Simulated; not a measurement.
# Co4Ge4, PBE: a self-consistent calculation at fixed positions

Program: an electronic-structure code (development build), plane waves with its own PAW datasets. The cell is a known structure type with other elements put in, at an estimated volume. It was generated, and needn't be a real material.

## Input

Lengths are in Å, energies in eV and positions fractional. Keys for the starting density, mixing and convergence are left out.

```yaml
crystal:
  lattice:
    - [5.776997, 0.0, 0.0]
    - [0.0, 5.439183, 0.0]
    - [0.0, 0.0, 3.511936]
  atoms:
    - { symbol: Co, position: [0.195, 0.01, 0.25] }
    - { symbol: Co, position: [0.805, 0.99, 0.75] }
    - { symbol: Co, position: [0.695, 0.49, 0.75] }
    - { symbol: Co, position: [0.305, 0.51, 0.25] }
    - { symbol: Ge, position: [0.59, 0.195, 0.25] }
    - { symbol: Ge, position: [0.41, 0.805, 0.75] }
    - { symbol: Ge, position: [0.09, 0.305, 0.75] }
    - { symbol: Ge, position: [0.91, 0.695, 0.25] }
kpoints:
  mp_grid: { grid: [3, 4, 5], shift: [0.0, 0.0, 0.0] }
magnetization:
  spin_polarized: false
scf:
  occupations: { method: fermi_dirac, width: 0.0535 }
  lower_state_search: "off"
hamiltonian:
  pseudopotentials: { kind: paw }
  xc: pbe
basis:
  ecutwfc: 420
```

## Result

- Free energy: -37685.8680 eV per cell, -4710.7335 eV per atom (its zero depends on the PAW datasets)
- Energy extrapolated to zero smearing: -37685.8233 eV per cell
- Valence electrons: 124
- k-points at the start of the run: 18
- Spin: not polarised

Electrons near each atom are the smooth valence density's integral over a sphere (radii in Å: Co 1.39, Ge 1.40). The spheres may overlap, only waves up to 11 Å⁻¹ are summed, and the values aren't ionic charges.

| Atom | Electrons |
|---|---|
| Co 1 | 16.94 |
| Co 2 | 16.94 |
| Co 3 | 16.94 |
| Co 4 | 16.94 |
| Ge 5 | 13.19 |
| Ge 6 | 13.19 |
| Ge 7 | 13.19 |
| Ge 8 | 13.19 |

Long-wave Fourier components of the smooth valence density, as the integral over the cell of the density times exp(-iG·r), in electrons:

| h k l | d, Å | Re | Im |
|---|---|---|---|
| 1 1 0 | 3.960 | 6.54 | 0.00 |
| 1 -1 0 | 3.960 | 6.54 | 0.00 |
| 1 0 1 | 3.001 | -26.8 | 0.00 |
| 1 0 -1 | 3.001 | 26.8 | 0.00 |
| 2 0 0 | 2.889 | -22.1 | 0.00 |
| 0 2 0 | 2.720 | 19.4 | 0.00 |
| 1 1 1 | 2.627 | 27.3 | 0.00 |
| 1 1 -1 | 2.627 | -27.3 | 0.00 |
| 1 -1 1 | 2.627 | -27.3 | 0.00 |
| 1 -1 -1 | 2.627 | 27.3 | 0.00 |
| 2 1 0 | 2.551 | -31.5 | 0.00 |
| 2 -1 0 | 2.551 | 31.5 | 0.00 |
| 1 2 0 | 2.461 | 6.40 | 0.00 |
| 1 -2 0 | 2.461 | -6.40 | 0.00 |

This state isn't known to be the ground state. Spin polarisation was switched off, and a magnetic state may lie much lower.
